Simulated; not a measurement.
# Al3Y3Ge2Ni, r2SCAN: a self-consistent calculation at fixed positions

Program: an electronic-structure code (development build), plane waves with its own PAW datasets. The cell matches entry 9007847 of the Crystallography Open Database, at 1.007 times its volume per atom.

## Input

Lengths are in Å, energies in eV and positions fractional. Keys for the starting density, mixing and convergence are left out.

```yaml
crystal:
  lattice:
    - [6.96451945, 0.0, 0.0]
    - [-3.48225973, 6.03144966, 0.0]
    - [0.0, 0.0, 4.16632246]
  atoms:
    - { symbol: Al, position: [0.2268, 0.0, 0.5] }
    - { symbol: Al, position: [0.7732, 0.7732, 0.5] }
    - { symbol: Al, position: [0.0, 0.2268, 0.5] }
    - { symbol: "Y", position: [0.5963, 0.0, 0.0] }
    - { symbol: "Y", position: [0.4037, 0.4037, 0.0] }
    - { symbol: "Y", position: [0.0, 0.5963, 0.0] }
    - { symbol: Ge, position: [0.33333, 0.66667, 0.5] }
    - { symbol: Ge, position: [0.66667, 0.33333, 0.5] }
    - { symbol: Ni, position: [0.0, 0.0, 0.0] }
kpoints:
  mp_grid: { grid: [3, 3, 4], shift: [0.0, 0.0, 0.5] }
magnetization:
  spin_polarized: false
scf:
  occupations: { method: cold, width: 0.1979 }
  lower_state_search: "off"
hamiltonian:
  pseudopotentials: { kind: paw }
  xc: r2scan
basis:
  ecutwfc: 500
```

## Result

- Free energy: -27658.7733 eV per cell, -3073.1970 eV per atom (its zero depends on the PAW datasets)
- Energy extrapolated to zero smearing: -27658.7650 eV per cell
- Valence electrons: 88
- k-points at the start of the run: 6
- Spin: not polarised

Electrons near each atom are the smooth valence density's integral over a sphere (radii in Å: Al 1.40, Y 1.40, Ge 1.40, Ni 1.38). The spheres may overlap, only waves up to 11 Å⁻¹ are summed, and the values aren't ionic charges.

| Atom | Electrons |
|---|---|
| Al 1 | 2.15 |
| Al 2 | 2.15 |
| Al 3 | 2.15 |
| Y 4 | 8.91 |
| Y 5 | 8.91 |
| Y 6 | 8.91 |
| Ge 7 | 13.15 |
| Ge 8 | 13.15 |
| Ni 9 | 17.79 |

Long-wave Fourier components of the smooth valence density, as its integral over the cell times exp(-iG·r), in electrons:

| h k l | d, Å | Re | Im |
|---|---|---|---|
| 0 1 0 | 6.032 | 1.10 | 0.00 |
| 1 0 0 | 6.032 | 1.10 | 0.00 |
| 1 -1 0 | 6.032 | 1.10 | 0.00 |
| 0 0 1 | 4.166 | 10.4 | 0.00 |
| 1 1 0 | 3.482 | 27.2 | 11.3 |
| 1 -2 0 | 3.482 | 27.2 | 11.3 |
| 2 -1 0 | 3.482 | 27.2 | -11.3 |
| 0 1 1 | 3.428 | 20.0 | 0.00 |
| 0 1 -1 | 3.428 | 20.0 | 0.00 |
| 1 0 1 | 3.428 | 20.0 | 0.00 |
| 1 0 -1 | 3.428 | 20.0 | 0.00 |
| 1 -1 1 | 3.428 | 20.0 | 0.00 |
| 1 -1 -1 | 3.428 | 20.0 | 0.00 |
| 0 2 0 | 3.016 | 12.3 | 0.00 |

This state isn't known to be the ground state.
